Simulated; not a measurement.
# Si8N12Na4, r2SCAN: a self-consistent calculation at fixed positions

Program: an electronic-structure code (development build), plane waves with its own PAW datasets. The cell is a slab in vacuum. It was generated, and needn't be a real material.

## Input

Lengths are in Å, energies in eV and positions fractional. Keys for the starting density, mixing and convergence are left out.

```yaml
crystal:
  lattice:
    - [5.453111, 0.0, 0.0]
    - [0.081093, 5.093811, 0.0]
    - [0.0, 0.0, 18.021226]
  atoms:
    - { symbol: Si, position: [0.75519, 0.987923, 0.218222] }
    - { symbol: Si, position: [0.20783, 0.034934, 0.480862] }
    - { symbol: Si, position: [0.098849, 0.525085, 0.214637] }
    - { symbol: Si, position: [0.541289, 0.516591, 0.467422] }
    - { symbol: Si, position: [0.242054, 0.987592, 0.133731] }
    - { symbol: Si, position: [0.719988, 0.001652, 0.39465] }
    - { symbol: Si, position: [0.103946, 0.487219, 0.04765] }
    - { symbol: Si, position: [0.571208, 0.507703, 0.305901] }
    - { symbol: "N", position: [0.80332, 0.65846, 0.241381] }
    - { symbol: "N", position: [0.285335, 0.64847, 0.493985] }
    - { symbol: "N", position: [0.998013, 0.142805, 0.20669] }
    - { symbol: "N", position: [0.45755, 0.125213, 0.461504] }
    - { symbol: "N", position: [0.143144, 0.638814, 0.125203] }
    - { symbol: "N", position: [0.626409, 0.646902, 0.377588] }
    - { symbol: "N", position: [0.160214, 0.12642, 0.061779] }
    - { symbol: "N", position: [0.655846, 0.119749, 0.313112] }
    - { symbol: "N", position: [0.824295, 0.522501, 0.01747] }
    - { symbol: "N", position: [0.290106, 0.535666, 0.274658] }
    - { symbol: "N", position: [0.518887, 0.017288, 0.175657] }
    - { symbol: "N", position: [0.979709, 0.042941, 0.430497] }
    - { symbol: Na, position: [0.756444, 0.029605, 0.053475] }
    - { symbol: Na, position: [0.208395, 0.057361, 0.307128] }
    - { symbol: Na, position: [0.585336, 0.526197, 0.137079] }
    - { symbol: Na, position: [0.070684, 0.529027, 0.390754] }
kpoints:
  mp_grid: { grid: [4, 4, 1], shift: [0.5, 0.5, 0.0] }
magnetization:
  spin_polarized: false
scf:
  occupations: { method: fermi_dirac }
  lower_state_search: "off"
hamiltonian:
  pseudopotentials: { kind: paw }
  xc: r2scan
basis:
  ecutwfc: 500
```

## Result

- Free energy: -15692.1503 eV per cell, -653.8396 eV per atom (its zero depends on the PAW datasets)
- Energy extrapolated to zero smearing: -15692.0202 eV per cell
- Valence electrons: 128
- k-points at the start of the run: 8
- Spin: not polarised

Electrons near each atom are the smooth valence density's integral over a sphere (radii in Å: Si 1.40, N 1.02, Na 1.40). The spheres may overlap, only waves up to 11 Å⁻¹ are summed, and the values aren't ionic charges.

| Atom | Electrons |
|---|---|
| Si 1 | 6.70 |
| Si 2 | 5.79 |
| Si 3 | 5.78 |
| Si 4 | 4.55 |
| Si 5 | 5.65 |
| Si 6 | 5.67 |
| Si 7 | 5.24 |
| Si 8 | 5.89 |
| N 9 | 5.26 |
| N 10 | 4.98 |
| N 11 | 5.25 |
| N 12 | 5.25 |
| N 13 | 5.38 |
| N 14 | 5.42 |
| N 15 | 5.17 |
| N 16 | 5.21 |
| N 17 | 4.80 |
| N 18 | 5.45 |
| N 19 | 5.39 |
| N 20 | 5.42 |
| Na 21 | 8.35 |
| Na 22 | 8.51 |
| Na 23 | 8.44 |
| Na 24 | 8.46 |

Long-wave Fourier components of the smooth valence density, as its integral over the cell times exp(-iG·r), in electrons:

| h k l | d, Å | Re | Im |
|---|---|---|---|
| 0 0 1 | 18.021 | -3.43 | -78.8 |
| 0 0 2 | 9.011 | 2.16 | -0.30 |
| 0 0 3 | 6.007 | -2.28 | -23.4 |
| 1 0 0 | 5.452 | 3.59 | -1.08 |
| 1 0 1 | 5.219 | 5.00 | 11.1 |
| 1 0 -1 | 5.219 | 5.26 | 13.9 |
| 0 1 0 | 5.094 | 1.21 | 0.27 |
| 0 1 1 | 4.902 | 0.36 | -3.64 |
| 0 1 -1 | 4.902 | 0.15 | -1.22 |
| 1 0 2 | 4.665 | 6.34 | 3.08 |
| 1 0 -2 | 4.665 | -0.78 | -2.32 |
| 0 0 4 | 4.505 | 1.68 | -1.92 |
| 0 1 2 | 4.434 | 1.09 | -1.24 |
| 0 1 -2 | 4.434 | -0.77 | 0.08 |

This state isn't known to be the ground state.
